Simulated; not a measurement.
# NiF6Li2, LDA +U: a self-consistent calculation at fixed positions

Program: an electronic-structure code (development build), plane waves with its own PAW datasets. The cell is a known structure type with other elements put in, at an estimated volume. It was generated, and needn't be a real material.

## Input

Lengths are in Å, energies in eV and positions fractional. Keys for the starting density, mixing and convergence are left out.

```yaml
crystal:
  lattice:
    - [2.465287, 4.269998, 0.0]
    - [-2.465287, 4.269998, 0.0]
    - [0.0, 0.0, 4.617983]
  atoms:
    - { symbol: Ni, position: [0.0, 0.0, 0.0], spin: -0.22 }
    - { symbol: F, position: [0.6724, 0.3276, 0.255] }
    - { symbol: F, position: [0.0, 0.6724, 0.255] }
    - { symbol: F, position: [0.3276, 0.0, 0.255] }
    - { symbol: F, position: [0.0, 0.3276, 0.745] }
    - { symbol: F, position: [0.3276, 0.6724, 0.745] }
    - { symbol: F, position: [0.6724, 0.0, 0.745] }
    - { symbol: Li, position: [0.3333, 0.3334, 0.5] }
    - { symbol: Li, position: [0.6667, 0.6666, 0.5] }
kpoints:
  mp_grid: { grid: [4, 4, 4], shift: [0.0, 0.0, 0.0] }
magnetization:
  spin_polarized: true
scf:
  occupations: { method: fermi_dirac, width: 0.1329 }
  lower_state_search: "off"
hamiltonian:
  pseudopotentials: { kind: paw }
  xc: lda
  hubbard:
    projectors: all-electron-ortho-atomic
    sites: [{ species: Ni, l: d, u_eff: 2.78 }]
    double_counting: amf
basis:
  ecutwfc: 420
```

## Result

- Free energy: -10940.3815 eV per cell, -1215.5979 eV per atom (its zero depends on the PAW datasets)
- Valence electrons: 66
- Spin: collinear
- Total spin moment of the cell: about -0.1 μB

Electrons near each atom are the smooth valence density's integral over a sphere (radii in Å: Ni 1.38, F 0.96, Li 1.40). The spheres may overlap, only waves up to 11 Å⁻¹ are summed, and the values aren't ionic charges. The spin moments are the program's own, from other spheres that don't overlap.

| Atom | Electrons | Spin moment, μB |
|---|---|---|
| Ni 1 | 17.49 | -0.10 |
| F 2 | 6.58 | 0.01 |
| F 3 | 6.58 | 0.01 |
| F 4 | 6.58 | 0.01 |
| F 5 | 6.58 | 0.01 |
| F 6 | 6.58 | 0.01 |
| F 7 | 6.58 | 0.01 |
| Li 8 | 3.53 | 0.00 |
| Li 9 | 3.53 | 0.00 |

Eigenvalues of the Hubbard occupation matrices (spin up; spin down):

- Ni 1 3d: 0.47 0.47 1.00 1.00 1.00; 0.52 0.52 1.00 1.00 1.00

Long-wave Fourier components of the smooth valence density, as its integral over the cell times exp(-iG·r), in electrons:

| h k l | d, Å | Re | Im |
|---|---|---|---|
| 0 0 1 | 4.618 | 9.72 | 0.00 |
| 0 1 0 | 4.270 | 13.6 | 0.00 |
| 1 1 0 | 4.270 | 13.6 | 0.00 |
| 1 0 0 | 4.270 | 13.6 | 0.00 |
| 0 1 1 | 3.135 | 15.2 | 0.00 |
| 0 1 -1 | 3.135 | 15.2 | 0.00 |
| 1 0 1 | 3.135 | 15.2 | 0.00 |
| 1 0 -1 | 3.135 | 15.2 | 0.00 |
| 1 1 1 | 3.135 | 15.2 | 0.00 |
| 1 1 -1 | 3.135 | 15.2 | 0.00 |
| 1 2 0 | 2.465 | 1.03 | 0.00 |
| 1 -1 0 | 2.465 | 1.03 | 0.00 |
| 2 1 0 | 2.465 | 1.03 | 0.00 |
| 0 0 2 | 2.309 | -12.3 | 0.00 |

This state isn't known to be the ground state.
